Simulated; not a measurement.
# Te4CdAl2, a composed functional: a self-consistent calculation at fixed positions

Program: an electronic-structure code (development build), plane waves with its own PAW datasets. The cell is a slab in vacuum. It was generated, and needn't be a real material.

## Input

Lengths are in Å, energies in eV and positions fractional. Keys for the starting density, mixing and convergence are left out.

```yaml
crystal:
  lattice:
    - [7.395517, 0.0, 0.0]
    - [2.596379, -6.912979, 0.0]
    - [0.0, 0.0, 19.23935934]
  atoms:
    - { symbol: Te, position: [0.71548, 0.011023, 0.55464152] }
    - { symbol: Te, position: [0.738146, 0.484066, 0.46307243] }
    - { symbol: Te, position: [0.273227, 0.507171, 0.55819735] }
    - { symbol: Te, position: [0.262665, 0.028518, 0.44180265] }
    - { symbol: Cd, position: [0.853394, 0.156117, 0.44345794] }
    - { symbol: Al, position: [0.873162, 0.612272, 0.55166585] }
    - { symbol: Al, position: [0.377643, 0.631366, 0.45711739] }
kpoints:
  mp_grid: { grid: [3, 3, 1], shift: [0.5, 0.5, 0.0] }
magnetization:
  spin_polarized: false
scf:
  occupations: { method: fermi_dirac }
  lower_state_search: "off"
hamiltonian:
  pseudopotentials: { kind: paw }
  xc: { exchange: r2scan, correlation: pbe }
efield:
  axis: 3
  dipole_correction: true
basis:
  ecutwfc: 500
```

## Result

- Free energy: -37323.7260 eV per cell, -5331.9609 eV per atom (its zero depends on the PAW datasets)
- Energy extrapolated to zero smearing: -37323.7107 eV per cell
- Valence electrons: 90
- k-points at the start of the run: 5
- Spin: not polarised

Electrons near each atom are the smooth valence density's integral over a sphere (radii in Å: Te 1.40, Cd 1.40, Al 1.40). The spheres may overlap, only waves up to 11 Å⁻¹ are summed, and the values aren't ionic charges.

| Atom | Electrons |
|---|---|
| Te 1 | 14.08 |
| Te 2 | 14.57 |
| Te 3 | 14.17 |
| Te 4 | 14.03 |
| Cd 5 | 18.95 |
| Al 6 | 1.94 |
| Al 7 | 2.05 |

Long-wave Fourier components of the smooth valence density, as the integral over the cell of the density times exp(-iG·r), in electrons:

| h k l | d, Å | Re | Im |
|---|---|---|---|
| 0 0 1 | 19.239 | -83.6 | -5.00 |
| 0 0 2 | 9.620 | 66.2 | 9.30 |
| 1 0 0 | 6.923 | 3.62 | 14.1 |
| 0 1 0 | 6.913 | 7.60 | -16.5 |
| 1 0 1 | 6.514 | -0.65 | -17.9 |
| 1 0 -1 | 6.514 | -6.02 | -9.61 |
| 0 1 1 | 6.506 | -12.9 | 9.81 |
| 0 1 -1 | 6.506 | -0.26 | 21.0 |
| 0 0 3 | 6.413 | -42.1 | -12.4 |
| 1 1 0 | 6.075 | 17.2 | -1.04 |
| 1 1 1 | 5.793 | -33.7 | -4.62 |
| 1 1 -1 | 5.793 | 1.59 | 7.34 |
| 1 0 2 | 5.619 | -2.77 | 20.3 |
| 1 0 -2 | 5.619 | 7.81 | 5.13 |

This state isn't known to be the ground state.
